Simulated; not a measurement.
# AuLu, HSE06 with spin-orbit coupling: a self-consistent calculation at fixed positions

Program: an electronic-structure code (development build), plane waves with its own PAW datasets. The cell is a known structure type with other elements put in, at an estimated volume. It was generated, and needn't be a real material.

## Input

Lengths are in Å, energies in eV and positions fractional. Keys for the starting density, mixing and convergence are left out.

```yaml
crystal:
  lattice:
    - [3.492178, 0.0, 0.0]
    - [0.0, 3.492178, 0.0]
    - [0.0, 0.0, 3.492178]
  atoms:
    - { symbol: Au, position: [0.0, 0.0, 0.0] }
    - { symbol: Lu, position: [0.5, 0.5, 0.5] }
kpoints:
  mp_grid: { grid: [3, 3, 3], shift: [0, 0, 0] }
magnetization:
  noncollinear: true
  spin_orbit: true
scf:
  occupations: { method: fermi_dirac }
hamiltonian:
  pseudopotentials: { kind: paw_fr }
  xc: hse06
basis:
  ecutwfc: 420
```

## Result

The hybrid ran on the mesh above. Its free energy and density were then corrected to a 5×5×5 mesh, by adding the change that a PBE run showed between the two meshes.

- Free energy: -27900.8656 eV per cell, -13950.4328 eV per atom (its zero depends on the PAW datasets)
- Valence electrons: 44
- k-points at the start of the run: 4
- Spin: spinor wavefunctions, with every site's spin moment under 0.01 μB

Electrons near each atom are the smooth valence density's integral over a sphere (radii in Å: Au 1.40, Lu 1.40). The spheres may overlap, only waves up to 11 Å⁻¹ are summed, and the values aren't ionic charges.

| Atom | Electrons |
|---|---|
| Au 1 | 17.97 |
| Lu 2 | 22.83 |

Long-wave Fourier components of the smooth valence density, as its integral over the cell times exp(-iG·r), in electrons:

| h k l | d, Å | Re | Im |
|---|---|---|---|
| 0 0 1 | 3.492 | -5.33 | 0.00 |
| 0 1 0 | 3.492 | -5.33 | 0.00 |
| 1 0 0 | 3.492 | -5.33 | 0.00 |
| 0 1 1 | 2.469 | 24.6 | 0.00 |
| 0 1 -1 | 2.469 | 24.6 | 0.00 |
| 1 0 1 | 2.469 | 24.6 | 0.00 |
| 1 0 -1 | 2.469 | 24.6 | 0.00 |
| 1 1 0 | 2.469 | 24.6 | 0.00 |
| 1 -1 0 | 2.469 | 24.6 | 0.00 |
| 1 1 1 | 2.016 | -5.71 | 0.00 |
| 1 1 -1 | 2.016 | -5.71 | 0.00 |
| 1 -1 1 | 2.016 | -5.71 | 0.00 |
| 1 -1 -1 | 2.016 | -5.71 | 0.00 |
| 0 0 2 | 1.746 | 16.1 | 0.00 |

This state isn't known to be the ground state.
